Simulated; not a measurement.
# Hg2Se4, r2SCAN: a self-consistent calculation at fixed positions

Program: an electronic-structure code (development build), plane waves with its own PAW datasets. The cell is a crystal's, with a point defect. It was generated, and needn't be a real material.

## Input

Lengths are in Å, energies in eV and positions fractional. Keys for the starting density, mixing and convergence are left out.

```yaml
crystal:
  lattice:
    - [-0.053276, 5.741292, -0.135317]
    - [5.73384, -0.053276, -0.085862]
    - [2.926167, 2.97936, -5.83976]
  atoms:
    - { symbol: Hg, position: [0.506138, 0.522382, 0.978308] }
    - { symbol: Hg, position: [0.268171, 0.738942, 0.511342] }
    - { symbol: Se, position: [0.900761, 0.357477, 0.748652] }
    - { symbol: Se, position: [0.666072, 0.696836, 0.221506] }
    - { symbol: Se, position: [0.356901, 0.887718, 0.801091] }
    - { symbol: Se, position: [0.109266, 0.150837, 0.206242] }
kpoints:
  mp_grid: { grid: [4, 4, 3], shift: [0.5, 0.0, 0.5] }
magnetization:
  spin_polarized: false
scf:
  occupations: { method: fermi_dirac }
  lower_state_search: "off"
hamiltonian:
  pseudopotentials: { kind: paw }
  xc: r2scan
basis:
  ecutwfc: 500
```

## Result

- Free energy: -49564.9231 eV per cell, -8260.8205 eV per atom (its zero depends on the PAW datasets)
- Energy extrapolated to zero smearing: -49564.8004 eV per cell
- Valence electrons: 104
- k-points at the start of the run: 24
- Spin: not polarised

Electrons near each atom are the smooth valence density's integral over a sphere (radii in Å: Hg 1.40, Se 1.40). The spheres may overlap, only waves up to 11 Å⁻¹ are summed, and the values aren't ionic charges.

| Atom | Electrons |
|---|---|
| Hg 1 | 18.74 |
| Hg 2 | 18.67 |
| Se 3 | 14.90 |
| Se 4 | 14.82 |
| Se 5 | 14.89 |
| Se 6 | 14.76 |

Long-wave Fourier components of the smooth valence density, as its integral over the cell times exp(-iG·r), in electrons:

| h k l | d, Å | Re | Im |
|---|---|---|---|
| 0 0 1 | 5.722 | 10.6 | 3.60 |
| 1 0 1 | 5.228 | -9.22 | 10.7 |
| 0 1 1 | 5.189 | -7.65 | -16.4 |
| 0 1 0 | 5.063 | -12.2 | 18.9 |
| 1 0 0 | 5.033 | -12.1 | -15.3 |
| 1 -1 0 | 4.095 | 0.16 | 11.0 |
| 1 1 1 | 4.015 | 1.52 | 0.71 |
| 1 1 2 | 3.375 | 32.6 | 41.0 |
| 1 -1 1 | 3.349 | 31.9 | -43.5 |
| 1 -1 -1 | 3.311 | 24.3 | 42.0 |
| 1 0 2 | 3.249 | -16.8 | -25.4 |
| 0 1 2 | 3.221 | -19.6 | 15.2 |
| 1 1 0 | 3.205 | 17.8 | -45.3 |
| 0 1 -1 | 3.132 | -10.1 | -5.87 |

This state isn't known to be the ground state.
